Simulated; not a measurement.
# Te2Zr6C, HSE06: a self-consistent calculation at fixed positions

Program: an electronic-structure code (development build), plane waves with its own PAW datasets. The cell is a known structure type with other elements put in, at an estimated volume. It was generated, and needn't be a real material.

## Input

Lengths are in Å, energies in eV and positions fractional. Keys for the starting density, mixing and convergence are left out.

```yaml
crystal:
  lattice:
    - [7.762553, 0.0, 0.0]
    - [-3.881276, 6.722572, 0.0]
    - [0.0, 0.0, 3.631371]
  atoms:
    - { symbol: Te, position: [0.3333, 0.6667, 0.5] }
    - { symbol: Te, position: [0.6667, 0.3333, 0.5] }
    - { symbol: Zr, position: [0.5961, 0.0, 0.0] }
    - { symbol: Zr, position: [0.4039, 0.4039, 0.0] }
    - { symbol: Zr, position: [0.0, 0.5961, 0.0] }
    - { symbol: Zr, position: [0.2428, 0.0, 0.5] }
    - { symbol: Zr, position: [0.7572, 0.7572, 0.5] }
    - { symbol: Zr, position: [0.0, 0.2428, 0.5] }
    - { symbol: C, position: [0.0, 0.0, 0.0] }
kpoints:
  mp_grid: { grid: [2, 2, 3], shift: [0, 0, 0] }
magnetization:
  spin_polarized: false
scf:
  occupations: { method: fermi_dirac }
hamiltonian:
  pseudopotentials: { kind: paw }
  xc: hse06
basis:
  ecutwfc: 420
```

## Result

The hybrid ran on the mesh above. Its free energy and density were then corrected to a 3×3×5 mesh, by adding the change that a PBE run showed between the two meshes.

- Free energy: -39340.0269 eV per cell, -4371.1141 eV per atom (its zero depends on the PAW datasets)
- Valence electrons: 108
- k-points at the start of the run: 6
- Spin: not polarised

Electrons near each atom are the smooth valence density's integral over a sphere (radii in Å: Te 1.40, Zr 1.40, C 1.06). The spheres may overlap, only waves up to 11 Å⁻¹ are summed, and the values aren't ionic charges.

| Atom | Electrons |
|---|---|
| Te 1 | 14.36 |
| Te 2 | 14.36 |
| Zr 3 | 9.98 |
| Zr 4 | 9.98 |
| Zr 5 | 9.98 |
| Zr 6 | 9.94 |
| Zr 7 | 9.94 |
| Zr 8 | 9.94 |
| C 9 | 3.40 |

Long-wave Fourier components of the smooth valence density, as its integral over the cell times exp(-iG·r), in electrons:

| h k l | d, Å | Re | Im |
|---|---|---|---|
| 0 1 0 | 6.723 | -5.89 | 0.00 |
| 1 0 0 | 6.723 | -5.89 | 0.00 |
| 1 -1 0 | 6.723 | -5.91 | 0.00 |
| 1 1 0 | 3.881 | 8.77 | 1.20 |
| 1 -2 0 | 3.881 | 8.77 | 1.20 |
| 2 -1 0 | 3.881 | 8.77 | -1.20 |
| 0 0 1 | 3.631 | -18.8 | 0.00 |
| 0 2 0 | 3.361 | -2.88 | 0.00 |
| 2 0 0 | 3.361 | -2.88 | 0.00 |
| 2 -2 0 | 3.361 | -2.85 | 0.00 |
| 0 1 1 | 3.195 | 1.40 | 0.00 |
| 0 1 -1 | 3.195 | 1.40 | 0.00 |
| 1 0 1 | 3.195 | 1.40 | 0.00 |
| 1 0 -1 | 3.195 | 1.40 | 0.00 |

This state isn't known to be the ground state.
